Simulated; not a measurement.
# Cr4O6, r2SCAN: a self-consistent calculation at fixed positions

Program: an electronic-structure code (development build), plane waves with its own PAW datasets. The cell is strained, with displaced atoms. It was generated, and needn't be a real material.

## Input

Lengths are in Å, energies in eV and positions fractional. Keys for the starting density, mixing and convergence are left out.

```yaml
crystal:
  lattice:
    - [5.35792735, -0.0164973, 0.10679097]
    - [3.05966315, 4.27951304, 0.08659737]
    - [3.14971085, 1.57749298, 4.19146524]
  atoms:
    - { symbol: Cr, position: [0.08959975, 0.10708168, 0.09395522] }
    - { symbol: Cr, position: [0.39286496, 0.4031669, 0.39517673] }
    - { symbol: Cr, position: [0.91340506, 0.89044002, 0.89499466] }
    - { symbol: Cr, position: [0.59093412, 0.61437493, 0.59816107] }
    - { symbol: O, position: [0.71518197, 0.80155327, 0.23922825] }
    - { symbol: O, position: [0.24716743, 0.70235812, 0.8000926] }
    - { symbol: O, position: [0.79611825, 0.25124468, 0.70941235] }
    - { symbol: O, position: [0.30028413, 0.19173815, 0.75109716] }
    - { symbol: O, position: [0.77146247, 0.2706284, 0.20804661] }
    - { symbol: O, position: [0.22088519, 0.74210446, 0.29083473] }
kpoints:
  mp_grid: { grid: [5, 5, 5], shift: [0.5, 0.0, 0.5] }
magnetization:
  spin_polarized: false
scf:
  occupations: { method: gaussian, width: 0.0898 }
  lower_state_search: "off"
hamiltonian:
  pseudopotentials: { kind: paw }
  xc: r2scan
basis:
  ecutwfc: 500
```

## Result

- Free energy: -16910.5045 eV per cell, -1691.0504 eV per atom (its zero depends on the PAW datasets)
- Energy extrapolated to zero smearing: -16910.4915 eV per cell
- Valence electrons: 92
- k-points at the start of the run: 63
- Spin: not polarised

Electrons near each atom are the smooth valence density's integral over a sphere (radii in Å: Cr 1.40, O 0.95). The spheres may overlap, only waves up to 11 Å⁻¹ are summed, and the values aren't ionic charges.

| Atom | Electrons |
|---|---|
| Cr 1 | 19.70 |
| Cr 2 | 18.73 |
| Cr 3 | 19.48 |
| Cr 4 | 18.73 |
| O 5 | 6.55 |
| O 6 | 6.93 |
| O 7 | 6.49 |
| O 8 | 6.52 |
| O 9 | 6.96 |
| O 10 | 6.75 |

Long-wave Fourier components of the smooth valence density, as its integral over the cell times exp(-iG·r), in electrons:

| h k l | d, Å | Re | Im |
|---|---|---|---|
| 1 1 1 | 4.555 | 1.88 | -0.07 |
| 0 0 1 | 4.118 | 0.86 | 0.21 |
| 1 0 0 | 4.039 | 1.31 | -1.11 |
| 0 1 0 | 3.994 | 0.78 | 0.93 |
| 1 0 1 | 3.665 | 23.6 | 0.19 |
| 0 1 1 | 3.596 | 20.2 | 0.14 |
| 1 1 0 | 3.549 | 21.7 | 0.16 |
| 1 1 2 | 2.722 | -36.1 | -0.70 |
| 2 1 1 | 2.657 | -34.8 | -0.66 |
| 1 2 1 | 2.605 | -35.6 | -0.95 |
| 0 1 -1 | 2.455 | 25.0 | -1.01 |
| 1 0 -1 | 2.454 | 24.9 | 0.24 |
| 1 -1 0 | 2.435 | 23.7 | 2.64 |
| 2 1 2 | 2.340 | -0.30 | 0.37 |

This state isn't known to be the ground state.
